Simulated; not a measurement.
# F6KBrCs2, r2SCAN: a self-consistent calculation at fixed positions

Program: an electronic-structure code (development build), plane waves with its own PAW datasets. The cell is a known structure type with other elements put in, at an estimated volume. It was generated, and needn't be a real material.

## Input

Lengths are in Å, energies in eV and positions fractional. Keys for the starting density, mixing and convergence are left out.

```yaml
crystal:
  lattice:
    - [0.0, 4.620482, 4.620482]
    - [4.620482, 0.0, 4.620482]
    - [4.620482, 4.620482, 0.0]
  atoms:
    - { symbol: F, position: [0.785, 0.215, 0.215] }
    - { symbol: F, position: [0.215, 0.785, 0.215] }
    - { symbol: F, position: [0.215, 0.785, 0.785] }
    - { symbol: F, position: [0.785, 0.215, 0.785] }
    - { symbol: F, position: [0.215, 0.215, 0.785] }
    - { symbol: F, position: [0.785, 0.785, 0.215] }
    - { symbol: K, position: [0.5, 0.5, 0.5] }
    - { symbol: Br, position: [0.0, 0.0, 0.0] }
    - { symbol: Cs, position: [0.25, 0.25, 0.25] }
    - { symbol: Cs, position: [0.75, 0.75, 0.75] }
kpoints:
  mp_grid: { grid: [4, 4, 4], shift: [0.0, 0.0, 0.0] }
magnetization:
  spin_polarized: false
scf:
  occupations: { method: fermi_dirac }
  lower_state_search: "off"
hamiltonian:
  pseudopotentials: { kind: paw }
  xc: r2scan
basis:
  ecutwfc: 500
```

## Result

- Free energy: -20565.8662 eV per cell, -2056.5866 eV per atom (its zero depends on the PAW datasets)
- Energy extrapolated to zero smearing: -20565.6999 eV per cell
- Valence electrons: 76
- k-points at the start of the run: 8
- Spin: not polarised

Electrons near each atom are the smooth valence density's integral over a sphere (radii in Å: F 0.96, K 1.40, Br 1.40, Cs 1.40). The spheres may overlap, only waves up to 11 Å⁻¹ are summed, and the values aren't ionic charges.

| Atom | Electrons |
|---|---|
| F 1 | 6.71 |
| F 2 | 6.71 |
| F 3 | 6.71 |
| F 4 | 6.71 |
| F 5 | 6.71 |
| F 6 | 6.71 |
| K 7 | 7.87 |
| Br 8 | 6.60 |
| Cs 9 | 6.68 |
| Cs 10 | 6.68 |

Long-wave Fourier components of the smooth valence density, as its integral over the cell times exp(-iG·r), in electrons:

| h k l | d, Å | Re | Im |
|---|---|---|---|
| 0 0 1 | 5.335 | 6.40 | 0.00 |
| 0 1 0 | 5.335 | 6.40 | 0.00 |
| 1 0 0 | 5.335 | 6.40 | 0.00 |
| 1 1 1 | 5.335 | 6.40 | 0.00 |
| 0 1 1 | 4.620 | 14.4 | 0.00 |
| 1 0 1 | 4.620 | 14.4 | 0.00 |
| 1 1 0 | 4.620 | 14.4 | 0.00 |
| 0 1 -1 | 3.267 | 6.06 | 0.00 |
| 1 0 -1 | 3.267 | 6.06 | 0.00 |
| 1 1 2 | 3.267 | 6.06 | 0.00 |
| 1 2 1 | 3.267 | 6.06 | 0.00 |
| 1 -1 0 | 3.267 | 6.06 | 0.00 |
| 2 1 1 | 3.267 | 6.06 | 0.00 |
| 0 1 2 | 2.786 | -4.37 | 0.00 |

This state isn't known to be the ground state.
